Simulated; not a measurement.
# Sr4Cd2S4, Hartree-Fock: a self-consistent calculation at fixed positions

Program: an electronic-structure code (development build), plane waves with its own PAW datasets. The cell is a known structure type with other elements put in, at an estimated volume. It was generated, and needn't be a real material.

## Input

Lengths are in Å, energies in eV and positions fractional. Keys for the starting density, mixing and convergence are left out.

```yaml
crystal:
  lattice:
    - [4.469583, 0.0, 0.0]
    - [2.234791, -8.497023, 0.0]
    - [0.0, 0.0, -7.628923]
  atoms:
    - { symbol: Sr, position: [0.29708, 0.40584, 0.39476] }
    - { symbol: Sr, position: [0.70292, 0.59416, 0.89476] }
    - { symbol: Sr, position: [0.46603, 0.06794, 0.73448] }
    - { symbol: Sr, position: [0.53397, 0.93206, 0.23448] }
    - { symbol: Cd, position: [0.09575, 0.8085, 0.57788] }
    - { symbol: Cd, position: [0.90425, 0.1915, 0.07788] }
    - { symbol: S, position: [0.06294, 0.87412, 0.94128] }
    - { symbol: S, position: [0.93706, 0.12588, 0.44128] }
    - { symbol: S, position: [0.32509, 0.34982, 0.98596] }
    - { symbol: S, position: [0.67491, 0.65018, 0.48596] }
kpoints:
  mp_grid: { grid: [3, 1, 2], shift: [0, 0, 0] }
magnetization:
  spin_polarized: false
scf:
  occupations: { method: fermi_dirac }
hamiltonian:
  pseudopotentials: { kind: paw }
  xc: hf
basis:
  ecutwfc: 420
```

## Result

The hybrid ran on the mesh above. Its free energy and density were then corrected to a 4×2×3 mesh, by adding the change that a PBE run showed between the two meshes.

- Free energy: -33966.8814 eV per cell, -3396.6881 eV per atom (its zero depends on the PAW datasets)
- Valence electrons: 104
- k-points at the start of the run: 4
- Spin: not polarised

Electrons near each atom are the smooth valence density's integral over a sphere (radii in Å: Sr 1.40, Cd 1.40, S 1.32). The spheres may overlap, only waves up to 11 Å⁻¹ are summed, and the values aren't ionic charges.

| Atom | Electrons |
|---|---|
| Sr 1 | 7.90 |
| Sr 2 | 7.90 |
| Sr 3 | 7.94 |
| Sr 4 | 7.94 |
| Cd 5 | 18.84 |
| Cd 6 | 18.84 |
| S 7 | 5.37 |
| S 8 | 5.37 |
| S 9 | 5.40 |
| S 10 | 5.40 |

Long-wave Fourier components of the smooth valence density, as its integral over the cell times exp(-iG·r), in electrons:

| h k l | d, Å | Re | Im |
|---|---|---|---|
| 0 1 0 | 8.497 | 16.4 | 0.00 |
| 0 1 1 | 5.677 | -16.3 | -23.5 |
| 0 1 -1 | 5.677 | 16.3 | -23.5 |
| 1 0 0 | 4.323 | 15.0 | 0.00 |
| 1 1 0 | 4.323 | 14.9 | 0.00 |
| 0 2 0 | 4.248 | -13.5 | 0.00 |
| 0 0 2 | 3.814 | 22.0 | -9.97 |
| 1 0 1 | 3.761 | 5.44 | 14.6 |
| 1 0 -1 | 3.761 | -5.44 | 14.6 |
| 1 1 1 | 3.761 | -5.51 | -14.7 |
| 1 1 -1 | 3.761 | 5.51 | -14.7 |
| 0 2 1 | 3.712 | 2.19 | -11.9 |
| 0 2 -1 | 3.712 | -2.19 | -11.9 |
| 1 2 0 | 3.509 | 2.08 | 0.00 |

This state isn't known to be the ground state.
